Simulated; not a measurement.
# MoCl6K2, PBEsol +U: a self-consistent calculation at fixed positions

Program: an electronic-structure code (development build), plane waves with its own PAW datasets. The cell is strained, with displaced atoms. It was generated, and needn't be a real material.

## Input

Lengths are in Å, energies in eV and positions fractional. Keys for the starting density, mixing and convergence are left out.

```yaml
crystal:
  lattice:
    - [-0.046484, 4.798721, 4.843091]
    - [4.707941, 0.06884, 4.727768]
    - [4.810903, 4.78636, -0.034123]
  atoms:
    - { symbol: Mo, position: [0.974817, 0.978653, 0.044478] }
    - { symbol: Cl, position: [0.766109, 0.234978, 0.238991] }
    - { symbol: Cl, position: [0.264608, 0.746485, 0.254931] }
    - { symbol: Cl, position: [0.231048, 0.80534, 0.757418] }
    - { symbol: Cl, position: [0.762439, 0.237456, 0.722106] }
    - { symbol: Cl, position: [0.218618, 0.257477, 0.74483] }
    - { symbol: Cl, position: [0.80923, 0.738318, 0.241986] }
    - { symbol: K, position: [0.286301, 0.22885, 0.223833] }
    - { symbol: K, position: [0.794699, 0.765106, 0.758718] }
kpoints:
  mp_grid: { grid: [3, 4, 3], shift: [0.0, 0.5, 0.0] }
magnetization:
  spin_polarized: true
scf:
  occupations: { method: fermi_dirac }
hamiltonian:
  pseudopotentials: { kind: paw }
  xc: pbesol
  hubbard:
    projectors: all-electron-ortho-atomic
    sites: [{ species: Mo, l: d, u_eff: 1.91 }]
    double_counting: amf
basis:
  ecutwfc: 420
```

## Result

- Free energy: -14304.8981 eV per cell, -1589.4331 eV per atom (its zero depends on the PAW datasets)
- Energy extrapolated to zero smearing: -14304.8886 eV per cell
- Valence electrons: 74
- k-points at the start of the run: 18
- Spin: collinear
- Total spin moment of the cell: about 2.0 μB

Electrons near each atom are the smooth valence density's integral over a sphere (radii in Å: Mo 1.40, Cl 1.28, K 1.40). The spheres may overlap, only waves up to 11 Å⁻¹ are summed, and the values aren't ionic charges. The spin moments are the program's own, from other spheres that don't overlap.

| Atom | Electrons | Spin moment, μB |
|---|---|---|
| Mo 1 | 13.35 | 0.84 |
| Cl 2 | 6.36 | 0.06 |
| Cl 3 | 6.24 | 0.05 |
| Cl 4 | 6.32 | 0.04 |
| Cl 5 | 6.21 | 0.03 |
| Cl 6 | 6.23 | 0.02 |
| Cl 7 | 6.63 | 0.08 |
| K 8 | 7.80 | 0.00 |
| K 9 | 7.83 | 0.00 |

Eigenvalues of the Hubbard occupation matrices (spin up; spin down):

- Mo 1 4d: 0.35 0.40 0.45 0.96 0.97; 0.24 0.26 0.34 0.40 0.45

Long-wave Fourier components of the smooth valence density, as its integral over the cell times exp(-iG·r), in electrons:

| h k l | d, Å | Re | Im |
|---|---|---|---|
| 1 0 0 | 5.586 | 16.0 | 1.22 |
| 0 0 1 | 5.567 | 12.1 | -2.81 |
| 1 1 1 | 5.516 | 10.6 | 0.33 |
| 0 1 0 | 5.410 | 14.9 | 1.06 |
| 1 1 0 | 4.800 | 8.11 | 5.44 |
| 0 1 1 | 4.781 | 8.45 | 0.53 |
| 1 0 1 | 4.757 | 7.47 | 1.31 |
| 1 0 -1 | 3.442 | 10.6 | 0.05 |
| 2 1 1 | 3.409 | 11.0 | -2.62 |
| 1 1 2 | 3.393 | 10.7 | -3.68 |
| 1 -1 0 | 3.352 | 11.0 | -3.44 |
| 0 1 -1 | 3.350 | 10.5 | 2.46 |
| 1 2 1 | 3.336 | 11.2 | 2.18 |
| 2 1 0 | 2.927 | 1.65 | 4.71 |

This state isn't known to be the ground state.
